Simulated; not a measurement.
# Bi2O6Al2Sm2Ru4, PBE: a self-consistent calculation at fixed positions

Program: an electronic-structure code (development build), plane waves with its own PAW datasets. The cell is a stack of two films. It was generated, and needn't be a real material.

## Input

Lengths are in Å, energies in eV and positions fractional. Keys for the starting density, mixing and convergence are left out.

```yaml
crystal:
  lattice:
    - [5.24852, -0.003601, -0.012407]
    - [2.627377, -4.518276, -0.038337]
    - [-0.022668, 0.067788, 9.606574]
  atoms:
    - { symbol: Bi, position: [0.954644, 0.308129, 0.031155] }
    - { symbol: Bi, position: [0.291403, 0.645682, 0.258421] }
    - { symbol: O, position: [0.092944, 0.513529, 0.428258] }
    - { symbol: O, position: [0.164763, 0.963955, 0.42941] }
    - { symbol: O, position: [0.615212, 0.44577, 0.429165] }
    - { symbol: O, position: [0.77677, 0.630883, 0.201169] }
    - { symbol: O, position: [0.830618, 0.114867, 0.201156] }
    - { symbol: O, position: [0.286811, 0.173519, 0.199629] }
    - { symbol: Al, position: [0.95848, 0.307323, 0.335894] }
    - { symbol: Al, position: [0.627505, 0.972667, 0.10501] }
    - { symbol: Sm, position: [0.102497, 0.08561, 0.768222] }
    - { symbol: Sm, position: [0.431992, 0.421387, 0.875148] }
    - { symbol: Ru, position: [0.600771, 0.582187, 0.602095] }
    - { symbol: Ru, position: [0.60368, 0.083924, 0.600784] }
    - { symbol: Ru, position: [0.765571, 0.750467, 0.820846] }
    - { symbol: Ru, position: [0.099805, 0.58251, 0.598695] }
kpoints:
  mp_grid: { grid: [4, 4, 2], shift: [0.0, 0.5, 0.5] }
magnetization:
  spin_polarized: false
scf:
  occupations: { method: fermi_dirac }
  lower_state_search: "off"
hamiltonian:
  pseudopotentials: { kind: paw }
  xc: pbe
basis:
  ecutwfc: 420
```

## Result

- Free energy: -69263.6629 eV per cell, -4328.9789 eV per atom (its zero depends on the PAW datasets)
- Energy extrapolated to zero smearing: -69262.9493 eV per cell
- Valence electrons: 168
- k-points at the start of the run: 16
- Spin: not polarised

Electrons near each atom are the smooth valence density's integral over a sphere (radii in Å: Bi 1.40, O 0.95, Al 1.40, Sm 1.40, Ru 1.40). The spheres may overlap, only waves up to 11 Å⁻¹ are summed, and the values aren't ionic charges.

| Atom | Electrons |
|---|---|
| Bi 1 | 13.17 |
| Bi 2 | 12.79 |
| O 3 | 6.00 |
| O 4 | 5.68 |
| O 5 | 5.90 |
| O 6 | 5.82 |
| O 7 | 5.82 |
| O 8 | 5.81 |
| Al 9 | 4.31 |
| Al 10 | 3.50 |
| Sm 11 | 13.99 |
| Sm 12 | 13.98 |
| Ru 13 | 15.72 |
| Ru 14 | 15.13 |
| Ru 15 | 15.26 |
| Ru 16 | 16.02 |

Long-wave Fourier components of the smooth valence density, as its integral over the cell times exp(-iG·r), in electrons:

| h k l | d, Å | Re | Im |
|---|---|---|---|
| 0 0 1 | 9.606 | -14.8 | 21.3 |
| 0 0 2 | 4.803 | -12.6 | -11.9 |
| 1 1 0 | 4.541 | 1.79 | -0.95 |
| 1 0 0 | 4.535 | 3.42 | 3.13 |
| 0 1 0 | 4.516 | -22.8 | -0.06 |
| 1 1 -1 | 4.123 | 1.96 | -0.20 |
| 0 1 -1 | 4.109 | 9.20 | -16.7 |
| 1 0 1 | 4.106 | -2.97 | -2.14 |
| 1 0 -1 | 4.096 | 19.6 | 10.4 |
| 1 1 1 | 4.087 | -8.93 | -21.6 |
| 0 1 1 | 4.065 | 2.16 | -11.7 |
| 1 1 -2 | 3.318 | -1.86 | -8.83 |
| 0 1 -2 | 3.314 | -9.74 | -8.19 |
| 1 0 2 | 3.303 | 10.0 | 6.19 |

This state isn't known to be the ground state.
